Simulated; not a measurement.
# PrMn2Si2, PBE +U: a self-consistent calculation at fixed positions

Program: an electronic-structure code (development build), plane waves with its own PAW datasets. The cell matches entry 1008544 of the Crystallography Open Database, at 1.014 times its volume per atom.

## Input

Lengths are in Å, energies in eV and positions fractional. Keys for the starting density, mixing and convergence are left out.

```yaml
crystal:
  lattice:
    - [-2.01913462, 2.01913462, 5.29796816]
    - [2.01913462, -2.01913462, 5.29796816]
    - [2.01913462, 2.01913462, -5.29796816]
  atoms:
    - { symbol: Pr, position: [0.0, 0.0, 0.0] }
    - { symbol: Mn, position: [0.75, 0.25, 0.5] }
    - { symbol: Mn, position: [0.25, 0.75, 0.5] }
    - { symbol: Si, position: [0.3799, 0.3799, 0.0] }
    - { symbol: Si, position: [0.6201, 0.6201, 0.0] }
kpoints:
  mp_grid: { grid: [5, 5, 6], shift: [0.0, 0.0, 0.0] }
magnetization:
  spin_polarized: true
scf:
  occupations: { method: fermi_dirac }
hamiltonian:
  pseudopotentials: { kind: paw }
  xc: pbe
  hubbard:
    projectors: all-electron-ortho-atomic
    sites:
      - { species: Mn, l: d, u_eff: 6.7 }
      - { species: Pr, l: f, u_eff: 5.49 }
basis:
  ecutwfc: 420
```

## Result

- Free energy: -15999.6072 eV per cell, -3199.9214 eV per atom (its zero depends on the PAW datasets)
- Energy extrapolated to zero smearing: -15999.5870 eV per cell
- Valence electrons: 51
- k-points at the start of the run: 76 (the crystal's symmetry wasn't imposed)
- Spin: collinear
- Total spin moment of the cell: about 6.3 μB

Electrons near each atom are the smooth valence density's integral over a sphere (radii in Å: Pr 1.40, Mn 1.40, Si 1.40). The spheres may overlap, only waves up to 11 Å⁻¹ are summed, and the values aren't ionic charges. The spin moments are the program's own, from other spheres that don't overlap.

| Atom | Electrons | Spin moment, μB |
|---|---|---|
| Pr 1 | 10.48 | -2.05 |
| Mn 2 | 14.45 | 4.10 |
| Mn 3 | 14.45 | 4.10 |
| Si 4 | 3.72 | -0.13 |
| Si 5 | 3.72 | -0.13 |

Long-wave Fourier components of the smooth valence density, as its integral over the cell times exp(-iG·r), in electrons:

| h k l | d, Å | Re | Im |
|---|---|---|---|
| 1 1 -1 | 5.298 | -16.2 | 0.00 |
| 0 1 0 | 3.773 | 4.69 | 0.00 |
| 0 1 -1 | 3.773 | 4.69 | 0.00 |
| 1 0 0 | 3.773 | 4.69 | 0.00 |
| 1 0 -1 | 3.773 | 4.69 | 0.00 |
| 0 0 1 | 2.856 | -13.0 | 0.00 |
| 1 -1 0 | 2.856 | -12.9 | 0.00 |
| 1 2 -2 | 2.659 | 5.58 | 0.00 |
| 1 2 -1 | 2.659 | 5.58 | 0.00 |
| 2 1 -2 | 2.659 | 5.58 | 0.00 |
| 2 1 -1 | 2.659 | 5.58 | 0.00 |
| 2 2 -2 | 2.649 | 22.0 | 0.00 |
| 0 2 -1 | 2.514 | 22.4 | 0.00 |
| 1 1 0 | 2.514 | 22.4 | 0.00 |

This state isn't known to be the ground state. An open f shell has many self-consistent states, and a run often ends in a higher one.
